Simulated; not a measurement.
# W2Cu2O8, r2SCAN: a self-consistent calculation at fixed positions

Program: an electronic-structure code (development build), plane waves with its own PAW datasets. The cell matches entry 4000808 of the Crystallography Open Database, at 0.996 times its volume per atom.

## Input

Lengths are in Å, energies in eV and positions fractional. Keys for the starting density, mixing and convergence are left out.

```yaml
crystal:
  lattice:
    - [4.688231, 0.0, 0.0]
    - [0.716775, 5.779315, 0.0]
    - [-0.203047, -0.115234, 4.863368]
  atoms:
    - { symbol: W, position: [0.02109, 0.17346, 0.25401] }
    - { symbol: W, position: [0.97891, 0.82654, 0.74599] }
    - { symbol: Cu, position: [0.4956, 0.6596, 0.2456] }
    - { symbol: Cu, position: [0.5044, 0.3404, 0.7544] }
    - { symbol: O, position: [0.251, 0.3543, 0.426] }
    - { symbol: O, position: [0.749, 0.6457, 0.574] }
    - { symbol: O, position: [0.217, 0.8825, 0.43] }
    - { symbol: O, position: [0.783, 0.1175, 0.57] }
    - { symbol: O, position: [0.734, 0.3803, 0.096] }
    - { symbol: O, position: [0.266, 0.6197, 0.904] }
    - { symbol: O, position: [0.783, 0.9075, 0.053] }
    - { symbol: O, position: [0.217, 0.0925, 0.947] }
kpoints:
  mp_grid: { grid: [4, 3, 4], shift: [0.5, 0.0, 0.5] }
magnetization:
  spin_polarized: false
scf:
  occupations: { method: fermi_dirac }
  lower_state_search: "off"
hamiltonian:
  pseudopotentials: { kind: paw }
  xc: r2scan
basis:
  ecutwfc: 500
```

## Result

- Free energy: -38605.8635 eV per cell, -3217.1553 eV per atom (its zero depends on the PAW datasets)
- Energy extrapolated to zero smearing: -38605.7892 eV per cell
- Valence electrons: 114
- k-points at the start of the run: 24
- Spin: not polarised

Electrons near each atom are the smooth valence density's integral over a sphere (radii in Å: W 1.40, Cu 1.40, O 0.95). The spheres may overlap, only waves up to 11 Å⁻¹ are summed, and the values aren't ionic charges.

| Atom | Electrons |
|---|---|
| W 1 | 13.66 |
| W 2 | 13.66 |
| Cu 3 | 18.87 |
| Cu 4 | 18.87 |
| O 5 | 5.81 |
| O 6 | 5.81 |
| O 7 | 5.81 |
| O 8 | 5.81 |
| O 9 | 5.79 |
| O 10 | 5.79 |
| O 11 | 5.81 |
| O 12 | 5.81 |

Long-wave Fourier components of the smooth valence density, as its integral over the cell times exp(-iG·r), in electrons:

| h k l | d, Å | Re | Im |
|---|---|---|---|
| 0 1 0 | 5.778 | -5.62 | 0.00 |
| 0 0 1 | 4.863 | 0.11 | 0.00 |
| 1 0 0 | 4.649 | -10.0 | 0.00 |
| 1 1 0 | 3.860 | 27.9 | 0.00 |
| 0 1 -1 | 3.765 | -8.23 | 0.00 |
| 0 1 1 | 3.678 | 8.28 | 0.00 |
| 1 0 -1 | 3.427 | 0.95 | 0.00 |
| 1 -1 0 | 3.424 | 28.7 | 0.00 |
| 1 0 1 | 3.298 | -4.61 | 0.00 |
| 1 1 -1 | 3.096 | 40.9 | 0.00 |
| 1 1 1 | 2.955 | -34.7 | 0.00 |
| 0 2 0 | 2.889 | -17.2 | 0.00 |
| 1 -1 -1 | 2.819 | -32.6 | 0.00 |
| 1 -1 1 | 2.781 | 31.4 | 0.00 |

This state isn't known to be the ground state.
